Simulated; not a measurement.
# Cr6Si2, PBE0: a self-consistent calculation at fixed positions

Program: an electronic-structure code (development build), plane waves with its own PAW datasets. The cell is a known structure type with other elements put in, at an estimated volume. It was generated, and needn't be a real material.

## Input

Lengths are in Å, energies in eV and positions fractional. Keys for the starting density, mixing and convergence are left out.

```yaml
crystal:
  lattice:
    - [4.53644, 0.0, 0.0]
    - [0.0, 4.53644, 0.0]
    - [0.0, 0.0, 4.53644]
  atoms:
    - { symbol: Cr, position: [0.25, 0.0, 0.5] }
    - { symbol: Cr, position: [0.5, 0.75, 0.0] }
    - { symbol: Cr, position: [0.75, 0.0, 0.5] }
    - { symbol: Cr, position: [0.5, 0.25, 0.0] }
    - { symbol: Cr, position: [0.0, 0.5, 0.75] }
    - { symbol: Cr, position: [0.0, 0.5, 0.25] }
    - { symbol: Si, position: [0.0, 0.0, 0.0] }
    - { symbol: Si, position: [0.5, 0.5, 0.5] }
kpoints:
  mp_grid: { grid: [2, 2, 2], shift: [0, 0, 0] }
magnetization:
  spin_polarized: false
scf:
  occupations: { method: fermi_dirac }
hamiltonian:
  pseudopotentials: { kind: paw }
  xc: pbe0
basis:
  ecutwfc: 420
```

## Result

The hybrid ran on the mesh above. Its free energy and density were then corrected to a 4×4×4 mesh, by adding the change that a PBE run showed between the two meshes.

- Free energy: -21530.7242 eV per cell, -2691.3405 eV per atom (its zero depends on the PAW datasets)
- Valence electrons: 92
- k-points at the start of the run: 4
- Spin: not polarised

Electrons near each atom are the smooth valence density's integral over a sphere (radii in Å: Cr 1.40, Si 1.40). The spheres may overlap, only waves up to 11 Å⁻¹ are summed, and the values aren't ionic charges.

| Atom | Electrons |
|---|---|
| Cr 1 | 14.02 |
| Cr 2 | 14.02 |
| Cr 3 | 14.02 |
| Cr 4 | 14.02 |
| Cr 5 | 14.02 |
| Cr 6 | 14.02 |
| Si 7 | 4.02 |
| Si 8 | 4.02 |

Long-wave Fourier components of the smooth valence density, as its integral over the cell times exp(-iG·r), in electrons:

| h k l | d, Å | Re | Im |
|---|---|---|---|
| 0 1 1 | 3.208 | -17.1 | 0.00 |
| 0 1 -1 | 3.208 | -17.1 | 0.00 |
| 1 0 1 | 3.208 | -17.1 | 0.00 |
| 1 0 -1 | 3.208 | -17.1 | 0.00 |
| 1 1 0 | 3.208 | -17.1 | 0.00 |
| 1 -1 0 | 3.208 | -17.1 | 0.00 |
| 0 0 2 | 2.268 | 15.6 | 0.00 |
| 0 2 0 | 2.268 | 15.6 | 0.00 |
| 2 0 0 | 2.268 | 15.6 | 0.00 |
| 0 1 2 | 2.029 | 26.4 | 0.00 |
| 0 1 -2 | 2.029 | 26.4 | 0.00 |
| 0 2 1 | 2.029 | -26.4 | 0.00 |
| 0 2 -1 | 2.029 | -26.4 | 0.00 |
| 1 0 2 | 2.029 | -26.4 | 0.00 |

This state isn't known to be the ground state.
